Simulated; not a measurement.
# Ni4BaSb2, PBE with spin-orbit coupling: a self-consistent calculation at fixed positions

Program: an electronic-structure code (development build), plane waves with its own PAW datasets. The cell is a known structure type with other elements put in, at an estimated volume. It was generated, and needn't be a real material.

## Input

Lengths are in Å, energies in eV and positions fractional. Keys for the starting density, mixing and convergence are left out.

```yaml
crystal:
  lattice:
    - [2.135885, 3.699459, 0.0]
    - [-2.135885, 3.699459, 0.0]
    - [0.0, -2.466306, 8.231106]
  atoms:
    - { symbol: Ni, position: [0.1438, 0.1438, 0.4314] }
    - { symbol: Ni, position: [0.8562, 0.8562, 0.5686] }
    - { symbol: Ni, position: [0.4423, 0.4423, 0.3269] }
    - { symbol: Ni, position: [0.5577, 0.5577, 0.6731] }
    - { symbol: Ba, position: [0.0, 0.0, 0.0] }
    - { symbol: Sb, position: [0.2436, 0.2436, 0.7308] }
    - { symbol: Sb, position: [0.7564, 0.7564, 0.2692] }
kpoints:
  mp_grid: { grid: [5, 5, 3], shift: [0.5, 0.5, 0.0] }
magnetization:
  noncollinear: true
  spin_orbit: true
scf:
  occupations: { method: fermi_dirac }
hamiltonian:
  pseudopotentials: { kind: paw_fr }
  xc: pbe
basis:
  ecutwfc: 420
```

## Result

- Free energy: -42290.3270 eV per cell, -6041.4753 eV per atom (its zero depends on the PAW datasets)
- Energy extrapolated to zero smearing: -42290.2286 eV per cell
- Valence electrons: 112
- k-points at the start of the run: 24
- Spin: spinor wavefunctions, with every site's spin moment under 0.01 μB

Electrons near each atom are the smooth valence density's integral over a sphere (radii in Å: Ni 1.38, Ba 1.40, Sb 1.40). The spheres may overlap, only waves up to 11 Å⁻¹ are summed, and the values aren't ionic charges.

| Atom | Electrons |
|---|---|
| Ni 1 | 17.69 |
| Ni 2 | 17.69 |
| Ni 3 | 17.75 |
| Ni 4 | 17.75 |
| Ba 5 | 7.50 |
| Sb 6 | 13.43 |
| Sb 7 | 13.43 |

Long-wave Fourier components of the smooth valence density, as its integral over the cell times exp(-iG·r), in electrons:

| h k l | d, Å | Re | Im |
|---|---|---|---|
| 0 0 1 | 8.231 | -42.3 | 0.00 |
| 0 0 2 | 4.116 | -13.6 | 0.00 |
| 0 1 0 | 3.659 | -3.90 | 0.00 |
| 1 0 0 | 3.659 | -3.90 | 0.00 |
| 1 1 -1 | 3.659 | -3.90 | 0.00 |
| 0 1 -1 | 3.544 | -0.54 | 0.00 |
| 1 0 -1 | 3.544 | -0.54 | 0.00 |
| 1 1 0 | 3.544 | -0.54 | 0.00 |
| 0 1 1 | 3.173 | 0.56 | 0.00 |
| 1 0 1 | 3.173 | 0.56 | 0.00 |
| 1 1 -2 | 3.173 | 0.56 | 0.00 |
| 0 1 -2 | 2.961 | 8.09 | 0.00 |
| 1 0 -2 | 2.961 | 8.09 | 0.00 |
| 1 1 1 | 2.961 | 8.08 | 0.00 |

This state isn't known to be the ground state.
